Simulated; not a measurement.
# EuF3Cs, PBE +U with spin-orbit coupling: a self-consistent calculation at fixed positions

Program: an electronic-structure code (development build), plane waves with its own PAW datasets. The cell is a known structure type with other elements put in, at an estimated volume. It was generated, and needn't be a real material.

## Input

Lengths are in Å, energies in eV and positions fractional. Keys for the starting density, mixing and convergence are left out.

```yaml
crystal:
  lattice:
    - [4.96451986, 0.0, 0.0]
    - [0.0, 4.96451986, 0.0]
    - [0.0, 0.0, 4.96451986]
  atoms:
    - { symbol: Eu, position: [0.0, 0.0, 0.0] }
    - { symbol: F, position: [0.5, 0.0, 0.0] }
    - { symbol: F, position: [0.0, 0.5, 0.0] }
    - { symbol: F, position: [0.0, 0.0, 0.5] }
    - { symbol: Cs, position: [0.5, 0.5, 0.5] }
kpoints:
  mp_grid: { grid: [4, 4, 4], shift: [0.5, 0.5, 0.5] }
magnetization:
  noncollinear: true
  spin_orbit: true
scf:
  occupations: { method: fermi_dirac, width: 0.0377 }
hamiltonian:
  pseudopotentials: { kind: paw_fr }
  xc: pbe
  hubbard:
    projectors: all-electron-ortho-atomic
    sites: [{ species: Eu, l: f, u: 4.56, j: 0.43 }]
basis:
  ecutwfc: 420
```

## Result

- Free energy: -16878.3103 eV per cell, -3375.6621 eV per atom (its zero depends on the PAW datasets)
- Energy extrapolated to zero smearing: -16878.2842 eV per cell
- Valence electrons: 47
- k-points at the start of the run: 32 (the crystal's symmetry wasn't imposed)
- Spin: spinor wavefunctions, with every site's spin moment under 0.01 μB

Electrons near each atom are the smooth valence density's integral over a sphere (radii in Å: Eu 1.40, F 0.96, Cs 1.40). The spheres may overlap, only waves up to 11 Å⁻¹ are summed, and the values aren't ionic charges.

| Atom | Electrons |
|---|---|
| Eu 1 | 14.66 |
| F 2 | 6.67 |
| F 3 | 6.67 |
| F 4 | 6.67 |
| Cs 5 | 6.67 |

Eigenvalues of the Hubbard occupation matrices (spin and orbital together):

- Eu 1 4f: 0.00 0.00 0.00 0.00 0.01 0.01 0.36 0.36 1.00 1.00 1.00 1.00 1.00 1.00

Long-wave Fourier components of the smooth valence density, as its integral over the cell times exp(-iG·r), in electrons:

| h k l | d, Å | Re | Im |
|---|---|---|---|
| 0 0 1 | 4.965 | 14.0 | 0.00 |
| 0 1 0 | 4.965 | 14.0 | 0.00 |
| 1 0 0 | 4.965 | 14.0 | 0.00 |
| 0 1 1 | 3.510 | 8.91 | 0.00 |
| 0 1 -1 | 3.510 | 8.90 | 0.00 |
| 1 0 1 | 3.510 | 8.91 | 0.00 |
| 1 0 -1 | 3.510 | 8.90 | 0.00 |
| 1 1 0 | 3.510 | 8.90 | 0.00 |
| 1 -1 0 | 3.510 | 8.91 | 0.00 |
| 1 1 1 | 2.866 | -9.55 | 0.00 |
| 1 1 -1 | 2.866 | -9.55 | 0.00 |
| 1 -1 1 | 2.866 | -9.55 | 0.00 |
| 1 -1 -1 | 2.866 | -9.55 | 0.00 |
| 0 0 2 | 2.482 | 24.6 | 0.00 |

A later search on this cell and these settings reached a state 1125 meV per atom lower, so the state above isn't the ground state.
